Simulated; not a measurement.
# O6La2Mo, r2SCAN with spin-orbit coupling: a self-consistent calculation at fixed positions

Program: an electronic-structure code (development build), plane waves with its own PAW datasets. The cell matches entry 1539106 of the Crystallography Open Database, at 1.021 times its volume per atom.

## Input

Lengths are in Å, energies in eV and positions fractional. Keys for the starting density, mixing and convergence are left out.

```yaml
crystal:
  lattice:
    - [0.0, 4.117707, 0.0]
    - [4.117707, 0.0, 0.0]
    - [2.058853, 2.058853, -8.051129]
  atoms:
    - { symbol: O, position: [0.31, 0.31, 0.88] }
    - { symbol: O, position: [0.69, 0.19, 0.12] }
    - { symbol: O, position: [0.81, 0.81, 0.88] }
    - { symbol: O, position: [0.19, 0.69, 0.12] }
    - { symbol: O, position: [0.75, 0.25, 0.5] }
    - { symbol: O, position: [0.25, 0.75, 0.5] }
    - { symbol: La, position: [0.174, 0.174, 0.652] }
    - { symbol: La, position: [0.826, 0.826, 0.348] }
    - { symbol: Mo, position: [0.5, 0.5, 0.0] }
kpoints:
  mp_grid: { grid: [5, 5, 3], shift: [0.5, 0.5, 0.0] }
magnetization:
  noncollinear: true
  spin_orbit: true
scf:
  occupations: { method: fermi_dirac }
hamiltonian:
  pseudopotentials: { kind: paw_fr }
  xc: r2scan
basis:
  ecutwfc: 500
```

## Result

- Free energy: -20886.1142 eV per cell, -2320.6794 eV per atom (its zero depends on the PAW datasets)
- Energy extrapolated to zero smearing: -20886.1142 eV per cell
- Valence electrons: 72
- k-points at the start of the run: 24
- Spin: spinor wavefunctions, with every site's spin moment under 0.01 μB

Electrons near each atom are the smooth valence density's integral over a sphere (radii in Å: O 0.95, La 1.40, Mo 1.40). The spheres may overlap, only waves up to 11 Å⁻¹ are summed, and the values aren't ionic charges.

| Atom | Electrons |
|---|---|
| O 1 | 5.82 |
| O 2 | 5.82 |
| O 3 | 5.82 |
| O 4 | 5.82 |
| O 5 | 5.74 |
| O 6 | 5.74 |
| La 7 | 8.31 |
| La 8 | 8.31 |
| Mo 9 | 14.66 |

Long-wave Fourier components of the smooth valence density, as its integral over the cell times exp(-iG·r), in electrons:

| h k l | d, Å | Re | Im |
|---|---|---|---|
| 0 0 1 | 8.051 | 7.02 | 0.00 |
| 0 0 2 | 4.026 | 17.6 | 0.00 |
| 0 1 0 | 3.989 | -3.94 | 0.00 |
| 0 1 1 | 3.989 | -3.94 | 0.00 |
| 1 0 0 | 3.989 | -3.94 | 0.00 |
| 1 0 1 | 3.989 | -3.94 | 0.00 |
| 0 1 -1 | 3.267 | -17.3 | 0.00 |
| 1 0 -1 | 3.267 | -17.3 | 0.00 |
| 0 1 2 | 3.267 | -17.3 | 0.00 |
| 1 0 2 | 3.267 | -17.3 | 0.00 |
| 1 -1 0 | 2.912 | 5.92 | 0.00 |
| 1 1 1 | 2.912 | 5.92 | 0.00 |
| 1 1 0 | 2.738 | 11.5 | 11.8 |
| 1 -1 1 | 2.738 | 11.5 | 11.8 |

This state isn't known to be the ground state.
